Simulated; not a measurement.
# MnSnTi2S4, r2SCAN +U: a self-consistent calculation at fixed positions

Program: an electronic-structure code (development build), plane waves with its own PAW datasets. The cell is a known structure type with other elements put in, at an estimated volume. It was generated, and needn't be a real material.

## Input

Lengths are in Å, energies in eV and positions fractional. Keys for the starting density, mixing and convergence are left out.

```yaml
crystal:
  lattice:
    - [0.0, 5.46540054, 0.0]
    - [5.46540054, 0.0, 0.0]
    - [2.73270076, 2.73270076, -5.36780444]
  atoms:
    - { symbol: Mn, position: [0.0, 0.0, 0.0] }
    - { symbol: Sn, position: [0.5, 0.5, 0.0] }
    - { symbol: Ti, position: [0.25, 0.75, 0.5] }
    - { symbol: Ti, position: [0.75, 0.25, 0.5] }
    - { symbol: S, position: [0.377, 0.377, 0.736] }
    - { symbol: S, position: [0.623, 0.113, 0.264] }
    - { symbol: S, position: [0.887, 0.887, 0.736] }
    - { symbol: S, position: [0.113, 0.623, 0.264] }
kpoints:
  mp_grid: { grid: [4, 4, 4], shift: [0.0, 0.0, 0.0] }
magnetization:
  spin_polarized: true
scf:
  occupations: { method: methfessel_paxton, width: 0.0124 }
hamiltonian:
  pseudopotentials: { kind: paw }
  xc: r2scan
  hubbard: { projectors: atomic, sites: [{ species: Ti, l: d, u_eff: 6.99 }] }
basis:
  ecutwfc: 500
```

## Result

- Free energy: -18568.8453 eV per cell, -2321.1057 eV per atom (its zero depends on the PAW datasets)
- Energy extrapolated to zero smearing: -18568.8453 eV per cell
- Valence electrons: 77
- k-points at the start of the run: 13
- Spin: collinear
- Total spin moment of the cell: about -0.5 μB

Electrons near each atom are the smooth valence density's integral over a sphere (radii in Å: Mn 1.40, Sn 1.40, Ti 1.40, S 1.32). The spheres may overlap, only waves up to 11 Å⁻¹ are summed, and the values aren't ionic charges. The spin moments are the program's own, from other spheres that don't overlap.

| Atom | Electrons | Spin moment, μB |
|---|---|---|
| Mn 1 | 14.32 | -3.85 |
| Sn 2 | 12.49 | 0.00 |
| Ti 3 | 11.21 | 1.45 |
| Ti 4 | 11.21 | 1.45 |
| S 5 | 5.72 | -0.07 |
| S 6 | 5.72 | -0.07 |
| S 7 | 5.72 | -0.07 |
| S 8 | 5.72 | -0.07 |

Long-wave Fourier components of the smooth valence density, as its integral over the cell times exp(-iG·r), in electrons:

| h k l | d, Å | Re | Im |
|---|---|---|---|
| 0 0 1 | 5.368 | 2.91 | 0.00 |
| 0 1 0 | 4.871 | 2.17 | 0.00 |
| 1 0 0 | 4.871 | 2.17 | 0.00 |
| 0 1 1 | 4.871 | 2.17 | 0.00 |
| 1 0 1 | 4.871 | 2.17 | 0.00 |
| 1 1 1 | 3.865 | 4.26 | 0.00 |
| 1 -1 0 | 3.865 | 4.26 | 0.00 |
| 1 1 0 | 3.136 | 34.2 | 11.7 |
| 1 1 2 | 3.136 | 34.2 | -11.7 |
| 1 -1 1 | 3.136 | 34.2 | 11.7 |
| 1 -1 -1 | 3.136 | 34.2 | -11.7 |
| 0 1 -1 | 2.994 | 1.96 | 0.00 |
| 1 0 -1 | 2.994 | 1.96 | 0.00 |
| 0 1 2 | 2.994 | 1.96 | 0.00 |

This state isn't known to be the ground state.
